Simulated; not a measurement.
# O4Bi2ILa, a composed functional: a self-consistent calculation at fixed positions

Program: an electronic-structure code (development build), plane waves with its own PAW datasets. The cell is a known structure type with other elements put in, at an estimated volume. It was generated, and needn't be a real material.

## Input

Lengths are in Å, energies in eV and positions fractional. Keys for the starting density, mixing and convergence are left out.

```yaml
crystal:
  lattice:
    - [3.931612, 0.0, 0.0]
    - [0.0, 3.931612, 0.0]
    - [0.0, 0.0, 9.657194]
  atoms:
    - { symbol: O, position: [0.0, 0.5, 0.1395] }
    - { symbol: O, position: [0.5, 0.0, 0.1395] }
    - { symbol: O, position: [0.0, 0.5, 0.8605] }
    - { symbol: O, position: [0.5, 0.0, 0.8605] }
    - { symbol: Bi, position: [0.5, 0.5, 0.258] }
    - { symbol: Bi, position: [0.5, 0.5, 0.742] }
    - { symbol: I, position: [0.0, 0.0, 0.5] }
    - { symbol: La, position: [0.0, 0.0, 0.0] }
kpoints:
  mp_grid: { grid: [5, 5, 2], shift: [0.0, 0.0, 0.5] }
magnetization:
  spin_polarized: false
scf:
  occupations: { method: fermi_dirac, width: 0.0251 }
  lower_state_search: "off"
hamiltonian:
  pseudopotentials: { kind: paw }
  xc: { exchange: b88, correlation: pbe }
basis:
  ecutwfc: 420
```

## Result

- Free energy: -40970.4061 eV per cell, -5121.3008 eV per atom (its zero depends on the PAW datasets)
- Energy extrapolated to zero smearing: -40970.4061 eV per cell
- Valence electrons: 82
- k-points at the start of the run: 6
- Spin: not polarised

Electrons near each atom are the smooth valence density's integral over a sphere (radii in Å: O 0.95, Bi 1.40, I 1.40, La 1.40). The spheres may overlap, only waves up to 11 Å⁻¹ are summed, and the values aren't ionic charges.

| Atom | Electrons |
|---|---|
| O 1 | 5.70 |
| O 2 | 5.70 |
| O 3 | 5.70 |
| O 4 | 5.70 |
| Bi 5 | 12.68 |
| Bi 6 | 12.68 |
| I 7 | 15.13 |
| La 8 | 8.48 |

Long-wave Fourier components of the smooth valence density, as its integral over the cell times exp(-iG·r), in electrons:

| h k l | d, Å | Re | Im |
|---|---|---|---|
| 0 0 1 | 9.657 | 7.41 | 0.00 |
| 0 0 2 | 4.829 | -5.36 | 0.00 |
| 0 1 0 | 3.932 | -1.34 | 0.00 |
| 1 0 0 | 3.932 | -1.34 | 0.00 |
| 0 1 1 | 3.641 | -5.21 | 0.00 |
| 0 1 -1 | 3.641 | -5.21 | 0.00 |
| 1 0 1 | 3.641 | -5.21 | 0.00 |
| 1 0 -1 | 3.641 | -5.21 | 0.00 |
| 0 0 3 | 3.219 | -20.1 | 0.00 |
| 0 1 2 | 3.049 | 30.4 | 0.00 |
| 0 1 -2 | 3.049 | 30.4 | 0.00 |
| 1 0 2 | 3.049 | 30.4 | 0.00 |
| 1 0 -2 | 3.049 | 30.4 | 0.00 |
| 1 1 0 | 2.780 | 10.2 | 0.00 |

This state isn't known to be the ground state.
